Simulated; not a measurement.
# Au3Lu, PBE: a self-consistent calculation at fixed positions

Program: an electronic-structure code (development build), plane waves with its own PAW datasets. The cell is a known structure type with other elements put in, then strained and with its atoms displaced. It was generated, and needn't be a real material.

## Input

Lengths are in Å, energies in eV and positions fractional. Keys for the starting density, mixing and convergence are left out.

```yaml
crystal:
  lattice:
    - [4.274044, -0.011494, 0.007693]
    - [-0.011494, 4.279601, 0.006135]
    - [0.007693, 0.006135, 4.247538]
  atoms:
    - { symbol: Au, position: [0.991348, 0.496698, 0.525699] }
    - { symbol: Au, position: [0.487068, 0.038358, 0.531206] }
    - { symbol: Au, position: [0.532701, 0.535461, 0.959574] }
    - { symbol: Lu, position: [0.051829, 0.006488, 0.016337] }
kpoints:
  mp_grid: { grid: [4, 4, 4], shift: [0.5, 0.0, 0.5] }
magnetization:
  spin_polarized: false
scf:
  occupations: { method: gaussian, width: 0.2733 }
  lower_state_search: "off"
hamiltonian:
  pseudopotentials: { kind: paw }
  xc: pbe
basis:
  ecutwfc: 420
```

## Result

- Free energy: -54182.1825 eV per cell, -13545.5456 eV per atom (its zero depends on the PAW datasets)
- Energy extrapolated to zero smearing: -54182.1400 eV per cell
- Valence electrons: 82
- k-points at the start of the run: 32
- Spin: not polarised

Electrons near each atom are the smooth valence density's integral over a sphere (radii in Å: Au 1.40, Lu 1.40). The spheres may overlap, only waves up to 11 Å⁻¹ are summed, and the values aren't ionic charges.

| Atom | Electrons |
|---|---|
| Au 1 | 17.90 |
| Au 2 | 17.91 |
| Au 3 | 17.92 |
| Lu 4 | 22.89 |

Long-wave Fourier components of the smooth valence density, as its integral over the cell times exp(-iG·r), in electrons:

| h k l | d, Å | Re | Im |
|---|---|---|---|
| 0 1 0 | 4.279 | 5.31 | -1.37 |
| 1 0 0 | 4.274 | 4.65 | -3.88 |
| 0 0 1 | 4.247 | 5.27 | 6.88 |
| 1 -1 0 | 3.032 | 5.36 | -8.79 |
| 0 1 1 | 3.019 | 6.26 | 0.56 |
| 1 0 1 | 3.018 | 3.87 | -7.74 |
| 1 1 0 | 3.016 | 3.40 | -10.1 |
| 0 1 -1 | 3.010 | 6.53 | 9.08 |
| 1 0 -1 | 3.007 | 6.03 | 2.11 |
| 1 -1 1 | 2.469 | 42.0 | -3.18 |
| 1 -1 -1 | 2.467 | 41.6 | 1.62 |
| 1 1 1 | 2.465 | 41.2 | -12.6 |
| 1 1 -1 | 2.454 | 40.4 | -7.28 |
| 0 2 0 | 2.140 | 35.2 | -7.78 |

This state isn't known to be the ground state.
